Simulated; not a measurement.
# I4SiPd, r2SCAN with spin-orbit coupling: a self-consistent calculation at fixed positions

Program: an electronic-structure code (development build), plane waves with its own PAW datasets. The cell is a crystal's, with a point defect. It was generated, and needn't be a real material.

## Input

Lengths are in Å, energies in eV and positions fractional. Keys for the starting density, mixing and convergence are left out.

```yaml
crystal:
  lattice:
    - [4.265285, 2.507891, 3.576054]
    - [-4.24685, 2.440906, 3.59997]
    - [-0.048793, -4.91254, 3.563269]
  atoms:
    - { symbol: I, position: [0.463432, 0.971952, 0.465666] }
    - { symbol: I, position: [0.443103, 0.508847, 0.022859] }
    - { symbol: I, position: [0.004092, 0.506122, 0.478544] }
    - { symbol: I, position: [0.965657, 0.001232, 0.008742] }
    - { symbol: Si, position: [0.557813, 0.572182, 0.576343] }
    - { symbol: Pd, position: [0.982032, 0.960927, 0.437122], spin: 1, spin_axis: [-0.00804, -0.80945, 0.58713] }
kpoints:
  mp_grid: { grid: [3, 3, 3], shift: [0.5, 0.5, 0.5] }
magnetization:
  noncollinear: true
  spin_orbit: true
scf:
  occupations: { method: fermi_dirac }
hamiltonian:
  pseudopotentials: { kind: paw_fr }
  xc: r2scan
total_charge: -1
basis:
  ecutwfc: 500
```

## Result

- Free energy: -37675.3650 eV per cell, -6279.2275 eV per atom (its zero depends on the PAW datasets)
- Energy extrapolated to zero smearing: -37675.3132 eV per cell
- Valence electrons: 91
- k-points at the start of the run: 27
- Spin: spinor wavefunctions, with every site's spin moment under 0.01 μB

Electrons near each atom are the smooth valence density's integral over a sphere (radii in Å: I 1.40, Si 1.40, Pd 1.40). The spheres may overlap, only waves up to 11 Å⁻¹ are summed, and the values aren't ionic charges.

| Atom | Electrons |
|---|---|
| I 1 | 15.14 |
| I 2 | 15.10 |
| I 3 | 15.10 |
| I 4 | 15.16 |
| Si 5 | 2.89 |
| Pd 6 | 17.16 |

Long-wave Fourier components of the smooth valence density, as its integral over the cell times exp(-iG·r), in electrons:

| h k l | d, Å | Re | Im |
|---|---|---|---|
| 1 0 0 | 6.103 | 14.4 | -2.91 |
| 0 1 0 | 6.075 | 12.9 | 8.95 |
| 0 0 1 | 6.066 | -16.6 | -12.9 |
| 1 1 0 | 4.357 | 15.3 | 5.89 |
| 0 1 1 | 4.354 | -9.10 | -12.2 |
| 1 0 1 | 4.314 | -12.2 | -5.03 |
| 1 0 -1 | 4.292 | -10.6 | 3.75 |
| 1 -1 0 | 4.256 | 14.8 | 5.40 |
| 0 1 -1 | 4.233 | -12.3 | -0.04 |
| 1 1 1 | 3.580 | 33.7 | 3.47 |
| 1 -1 -1 | 3.511 | 30.8 | 11.8 |
| 1 1 -1 | 3.500 | 29.4 | 8.77 |
| 1 -1 1 | 3.458 | 30.4 | 6.73 |
| 2 0 0 | 3.052 | 48.8 | 17.0 |

This state isn't known to be the ground state.
